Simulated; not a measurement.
# TbAl2Ge2, PBE: a self-consistent calculation at fixed positions

Program: an electronic-structure code (development build), plane waves with its own PAW datasets. The cell is disordered. It was generated, and needn't be a real material.

## Input

Lengths are in Å, energies in eV and positions fractional. Keys for the starting density, mixing and convergence are left out.

```yaml
crystal:
  lattice:
    - [5.118673, -0.682331, -0.230406]
    - [0.646893, 4.653946, 0.87971]
    - [-0.071124, 0.514997, 4.586922]
  atoms:
    - { symbol: Tb, position: [0.605808, 0.589196, 0.418355] }
    - { symbol: Al, position: [0.89334, 0.024679, 0.778297] }
    - { symbol: Al, position: [0.116183, 0.973736, 0.311581] }
    - { symbol: Ge, position: [0.052096, 0.485991, 0.922426] }
    - { symbol: Ge, position: [0.395162, 0.982017, 0.798178] }
kpoints:
  mp_grid: { grid: [4, 4, 4], shift: [0.5, 0.0, 0.5] }
magnetization:
  spin_polarized: false
scf:
  occupations: { method: fermi_dirac }
  lower_state_search: "off"
hamiltonian:
  pseudopotentials: { kind: paw }
  xc: pbe
basis:
  ecutwfc: 420
```

## Result

- Free energy: -19604.1540 eV per cell, -3920.8308 eV per atom (its zero depends on the PAW datasets)
- Energy extrapolated to zero smearing: -19603.7293 eV per cell
- Valence electrons: 53
- k-points at the start of the run: 32
- Spin: not polarised

Electrons near each atom are the smooth valence density's integral over a sphere (radii in Å: Tb 1.40, Al 1.40, Ge 1.40). The spheres may overlap, only waves up to 11 Å⁻¹ are summed, and the values aren't ionic charges.

| Atom | Electrons |
|---|---|
| Tb 1 | 16.88 |
| Al 2 | 2.33 |
| Al 3 | 2.20 |
| Ge 4 | 12.90 |
| Ge 5 | 13.01 |

Long-wave Fourier components of the smooth valence density, as the integral over the cell of the density times exp(-iG·r), in electrons:

| h k l | d, Å | Re | Im |
|---|---|---|---|
| 1 0 0 | 5.154 | -7.68 | -1.75 |
| 0 1 0 | 4.575 | -9.61 | 8.22 |
| 0 0 1 | 4.406 | 0.57 | 9.34 |
| 0 1 1 | 3.766 | 6.58 | 4.04 |
| 1 0 -1 | 3.484 | 4.47 | -13.3 |
| 1 1 0 | 3.455 | -11.9 | -16.9 |
| 1 -1 0 | 3.389 | -4.69 | -2.50 |
| 1 0 1 | 3.229 | 24.6 | -9.42 |
| 1 -1 -1 | 3.115 | -22.6 | 21.4 |
| 1 1 1 | 2.971 | -14.2 | -3.16 |
| 0 1 -1 | 2.794 | 0.26 | -14.5 |
| 2 0 0 | 2.577 | 11.7 | -6.74 |
| 1 1 -1 | 2.522 | -12.3 | 19.8 |
| 1 -1 1 | 2.396 | -15.0 | -12.4 |

This state isn't known to be the ground state. Spin polarisation was switched off, and a magnetic state may lie much lower.
